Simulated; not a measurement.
# Pt8Eu2B2, r2SCAN: a self-consistent calculation at fixed positions

Program: an electronic-structure code (development build), plane waves with its own PAW datasets. The cell matches entry 4334422 of the Crystallography Open Database, at 1.031 times its volume per atom.

## Input

Lengths are in Å, energies in eV and positions fractional. Keys for the starting density, mixing and convergence are left out.

```yaml
crystal:
  lattice:
    - [2.837026, 4.913867, 0.0]
    - [-2.837026, 4.913867, 0.0]
    - [0.0, 0.0, 7.515867]
  atoms:
    - { symbol: Pt, position: [0.5, 0.5, 0.30512] }
    - { symbol: Pt, position: [0.5, 0.0, 0.30512] }
    - { symbol: Pt, position: [0.0, 0.5, 0.30512] }
    - { symbol: Pt, position: [0.0, 0.5, 0.69488] }
    - { symbol: Pt, position: [0.5, 0.0, 0.69488] }
    - { symbol: Pt, position: [0.5, 0.5, 0.69488] }
    - { symbol: Eu, position: [0.0, 0.0, 0.5] }
    - { symbol: Pt, position: [0.3333, 0.3334, 0.0] }
    - { symbol: Pt, position: [0.6666, 0.6667, 0.0] }
    - { symbol: Eu, position: [0.0, 0.0, 0.0] }
    - { symbol: B, position: [0.3333, 0.3334, 0.5] }
    - { symbol: B, position: [0.6666, 0.6667, 0.5] }
kpoints:
  mp_grid: { grid: [4, 4, 3], shift: [0.0, 0.0, 0.5] }
magnetization:
  spin_polarized: false
scf:
  occupations: { method: fermi_dirac }
hamiltonian:
  pseudopotentials: { kind: paw }
  xc: r2scan
basis:
  ecutwfc: 500
```

## Result

- Free energy: -118162.3118 eV per cell, -9846.8593 eV per atom (its zero depends on the PAW datasets)
- Energy extrapolated to zero smearing: -118162.1675 eV per cell
- Valence electrons: 184
- k-points at the start of the run: 26 (the crystal's symmetry wasn't imposed)
- Spin: not polarised

Electrons near each atom are the smooth valence density's integral over a sphere (radii in Å: Pt 1.40, Eu 1.40, B 1.15). The spheres may overlap, only waves up to 11 Å⁻¹ are summed, and the values aren't ionic charges.

| Atom | Electrons |
|---|---|
| Pt 1 | 17.14 |
| Pt 2 | 17.14 |
| Pt 3 | 17.14 |
| Pt 4 | 17.14 |
| Pt 5 | 17.14 |
| Pt 6 | 17.14 |
| Eu 7 | 14.68 |
| Pt 8 | 16.92 |
| Pt 9 | 16.92 |
| Eu 10 | 14.55 |
| B 11 | 3.13 |
| B 12 | 3.13 |

Long-wave Fourier components of the smooth valence density, as its integral over the cell times exp(-iG·r), in electrons:

| h k l | d, Å | Re | Im |
|---|---|---|---|
| 0 0 1 | 7.516 | -5.76 | 0.00 |
| 0 1 0 | 4.914 | -20.2 | 0.01 |
| 1 0 0 | 4.914 | -20.2 | -0.01 |
| 1 1 0 | 4.914 | -20.2 | 0.00 |
| 0 1 1 | 4.113 | -2.54 | 0.00 |
| 0 1 -1 | 4.113 | -2.54 | 0.00 |
| 1 0 1 | 4.113 | -2.54 | 0.00 |
| 1 0 -1 | 4.113 | -2.54 | 0.00 |
| 1 1 1 | 4.113 | -2.53 | 0.00 |
| 1 1 -1 | 4.113 | -2.53 | 0.00 |
| 0 0 2 | 3.758 | -7.08 | 0.00 |
| 0 1 2 | 2.985 | 23.5 | 0.00 |
| 0 1 -2 | 2.985 | 23.5 | 0.00 |
| 1 0 2 | 2.985 | 23.5 | 0.00 |

This state isn't known to be the ground state.
